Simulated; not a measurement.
# Lu2I2O2, a composed functional: a self-consistent calculation at fixed positions

Program: an electronic-structure code (development build), plane waves with its own PAW datasets. The cell is a known structure type with other elements put in, at an estimated volume. It was generated, and needn't be a real material.

## Input

Lengths are in Å, energies in eV and positions fractional. Keys for the starting density, mixing and convergence are left out.

```yaml
crystal:
  lattice:
    - [3.971893, 0.0, 0.0]
    - [0.0, 3.971893, 0.0]
    - [0.0, 0.0, 8.814003]
  atoms:
    - { symbol: Lu, position: [0.75, 0.75, 0.36724] }
    - { symbol: Lu, position: [0.25, 0.25, 0.63276] }
    - { symbol: I, position: [0.25, 0.25, 0.1718] }
    - { symbol: I, position: [0.75, 0.75, 0.8282] }
    - { symbol: O, position: [0.75, 0.25, 0.5] }
    - { symbol: O, position: [0.25, 0.75, 0.5] }
kpoints:
  mp_grid: { grid: [3, 3, 1], shift: [0, 0, 0] }
magnetization:
  spin_polarized: false
scf:
  occupations: { method: fermi_dirac, width: 0.0375 }
hamiltonian:
  pseudopotentials: { kind: paw }
  xc:
    exchange: hjs_pbesol
    correlation: pbesol
    exx: { coeff: 0.204, omega: 0.16 }
basis:
  ecutwfc: 420
```

## Result

The hybrid ran on the mesh above. Its free energy and density were then corrected to a 5×5×2 mesh, by adding the change that a PBEsol run showed between the two meshes.

- Free energy: -45317.2104 eV per cell, -7552.8684 eV per atom (its zero depends on the PAW datasets)
- Valence electrons: 96
- k-points at the start of the run: 3
- Spin: not polarised

Electrons near each atom are the smooth valence density's integral over a sphere (radii in Å: Lu 1.40, I 1.40, O 0.95). The spheres may overlap, only waves up to 11 Å⁻¹ are summed, and the values aren't ionic charges.

| Atom | Electrons |
|---|---|
| Lu 1 | 22.78 |
| Lu 2 | 22.78 |
| I 3 | 15.15 |
| I 4 | 15.15 |
| O 5 | 5.71 |
| O 6 | 5.71 |

Long-wave Fourier components of the smooth valence density, as its integral over the cell times exp(-iG·r), in electrons:

| h k l | d, Å | Re | Im |
|---|---|---|---|
| 0 0 1 | 8.814 | -28.4 | 0.00 |
| 0 0 2 | 4.407 | -7.54 | 0.00 |
| 0 1 1 | 3.621 | 7.18 | 0.00 |
| 0 1 -1 | 3.621 | -7.18 | 0.00 |
| 1 0 1 | 3.621 | 7.18 | 0.00 |
| 1 0 -1 | 3.621 | -7.18 | 0.00 |
| 0 1 2 | 2.950 | -50.4 | 0.00 |
| 0 1 -2 | 2.950 | 50.4 | 0.00 |
| 1 0 2 | 2.950 | -50.4 | 0.00 |
| 1 0 -2 | 2.950 | 50.4 | 0.00 |
| 0 0 3 | 2.938 | -1.41 | 0.00 |
| 1 1 0 | 2.809 | -43.2 | 0.00 |
| 1 -1 0 | 2.809 | 43.2 | 0.00 |
| 1 1 1 | 2.676 | 4.53 | 0.00 |

This state isn't known to be the ground state.
